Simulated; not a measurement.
# I4GaAu, r2SCAN: a self-consistent calculation at fixed positions

Program: an electronic-structure code (development build), plane waves with its own PAW datasets. The cell is a known structure type with other elements put in, then strained and with its atoms displaced. It was generated, and needn't be a real material.

## Input

Lengths are in Å, energies in eV and positions fractional. Keys for the starting density, mixing and convergence are left out.

```yaml
crystal:
  lattice:
    - [-0.00422, 5.974295, -0.002007]
    - [5.976798, -0.00422, -0.001471]
    - [2.98767, 2.986922, -5.601844]
  atoms:
    - { symbol: I, position: [0.635218, 0.621065, 0.244855] }
    - { symbol: I, position: [0.382239, 0.882838, 0.755818] }
    - { symbol: I, position: [0.110233, 0.120572, 0.238548] }
    - { symbol: I, position: [0.850092, 0.356342, 0.754266] }
    - { symbol: Ga, position: [0.732742, 0.250335, 0.533141] }
    - { symbol: Au, position: [0.48702, 0.508837, 0.98589] }
kpoints:
  mp_grid: { grid: [4, 4, 3], shift: [0.5, 0.5, 0.0] }
magnetization:
  spin_polarized: false
scf:
  occupations: { method: fermi_dirac, width: 0.0648 }
  lower_state_search: "off"
hamiltonian:
  pseudopotentials: { kind: paw }
  xc: r2scan
total_charge: -2
basis:
  ecutwfc: 500
```

## Result

- Free energy: -47046.3471 eV per cell, -7841.0579 eV per atom (its zero depends on the PAW datasets)
- Energy extrapolated to zero smearing: -47046.3380 eV per cell
- Valence electrons: 102
- k-points at the start of the run: 24
- Spin: not polarised

Electrons near each atom are the smooth valence density's integral over a sphere (radii in Å: I 1.40, Ga 1.40, Au 1.40). The spheres may overlap, only waves up to 11 Å⁻¹ are summed, and the values aren't ionic charges.

| Atom | Electrons |
|---|---|
| I 1 | 15.33 |
| I 2 | 15.47 |
| I 3 | 15.31 |
| I 4 | 15.48 |
| Ga 5 | 12.79 |
| Au 6 | 18.34 |

Long-wave Fourier components of the smooth valence density, as its integral over the cell times exp(-iG·r), in electrons:

| h k l | d, Å | Re | Im |
|---|---|---|---|
| 0 0 1 | 5.600 | 7.50 | 3.69 |
| 0 1 1 | 5.274 | -11.5 | 11.9 |
| 1 0 1 | 5.273 | -16.9 | -18.0 |
| 0 1 0 | 5.272 | -14.3 | -11.9 |
| 1 0 0 | 5.270 | -17.8 | 13.4 |
| 1 -1 0 | 4.228 | 3.94 | 0.01 |
| 1 1 1 | 4.222 | 3.67 | 1.83 |
| 1 -1 1 | 3.375 | 22.9 | -42.5 |
| 1 -1 -1 | 3.374 | 22.3 | 48.0 |
| 1 1 2 | 3.373 | 18.1 | 43.4 |
| 1 1 0 | 3.370 | 25.4 | -42.7 |
| 0 1 2 | 3.167 | -17.8 | -9.37 |
| 1 0 2 | 3.167 | -8.90 | 2.14 |
| 0 1 -1 | 3.166 | -14.8 | 9.47 |

This state isn't known to be the ground state.
